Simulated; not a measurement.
# As2Fe2Li2, HSE06: a self-consistent calculation at fixed positions

Program: an electronic-structure code (development build), plane waves with its own PAW datasets. The cell matches entry 4501852 of the Crystallography Open Database, at 0.971 times its volume per atom.

## Input

Lengths are in Å, energies in eV and positions fractional. Keys for the starting density, mixing and convergence are left out.

```yaml
crystal:
  lattice:
    - [3.730693, 0.0, 0.0]
    - [0.0, 3.730693, 0.0]
    - [0.0, 0.0, 6.252905]
  atoms:
    - { symbol: As, position: [0.25, 0.25, 0.23626] }
    - { symbol: As, position: [0.75, 0.75, 0.76374] }
    - { symbol: Fe, position: [0.75, 0.25, 0.0] }
    - { symbol: Fe, position: [0.25, 0.75, 0.0] }
    - { symbol: Li, position: [0.25, 0.25, 0.655] }
    - { symbol: Li, position: [0.75, 0.75, 0.345] }
kpoints:
  mp_grid: { grid: [3, 3, 2], shift: [0, 0, 0] }
magnetization:
  spin_polarized: false
scf:
  occupations: { method: fermi_dirac }
hamiltonian:
  pseudopotentials: { kind: paw }
  xc: hse06
basis:
  ecutwfc: 420
```

## Result

The hybrid ran on the mesh above. Its free energy and density were then corrected to a 5×5×3 mesh, by adding the change that a PBE run showed between the two meshes.

- Free energy: -19081.6485 eV per cell, -3180.2748 eV per atom (its zero depends on the PAW datasets)
- Valence electrons: 68
- k-points at the start of the run: 6
- Spin: not polarised

Electrons near each atom are the smooth valence density's integral over a sphere (radii in Å: As 1.40, Fe 1.40, Li 1.40). The spheres may overlap, only waves up to 11 Å⁻¹ are summed, and the values aren't ionic charges.

| Atom | Electrons |
|---|---|
| As 1 | 14.38 |
| As 2 | 14.38 |
| Fe 3 | 16.07 |
| Fe 4 | 16.07 |
| Li 5 | 2.81 |
| Li 6 | 2.81 |

Long-wave Fourier components of the smooth valence density, as its integral over the cell times exp(-iG·r), in electrons:

| h k l | d, Å | Re | Im |
|---|---|---|---|
| 0 0 1 | 6.253 | 28.9 | 0.00 |
| 0 1 1 | 3.204 | -17.7 | 0.00 |
| 0 1 -1 | 3.204 | 17.7 | 0.00 |
| 1 0 1 | 3.204 | -17.7 | 0.00 |
| 1 0 -1 | 3.204 | 17.7 | 0.00 |
| 0 0 2 | 3.127 | 1.74 | 0.00 |
| 1 1 0 | 2.638 | -0.72 | 0.00 |
| 1 -1 0 | 2.638 | 0.72 | 0.00 |
| 1 1 1 | 2.430 | 20.3 | 0.00 |
| 1 1 -1 | 2.430 | 20.3 | 0.00 |
| 1 -1 1 | 2.430 | -20.3 | 0.00 |
| 1 -1 -1 | 2.430 | -20.3 | 0.00 |
| 0 1 2 | 2.396 | -5.89 | 0.00 |
| 0 1 -2 | 2.396 | 5.89 | 0.00 |

This state isn't known to be the ground state.
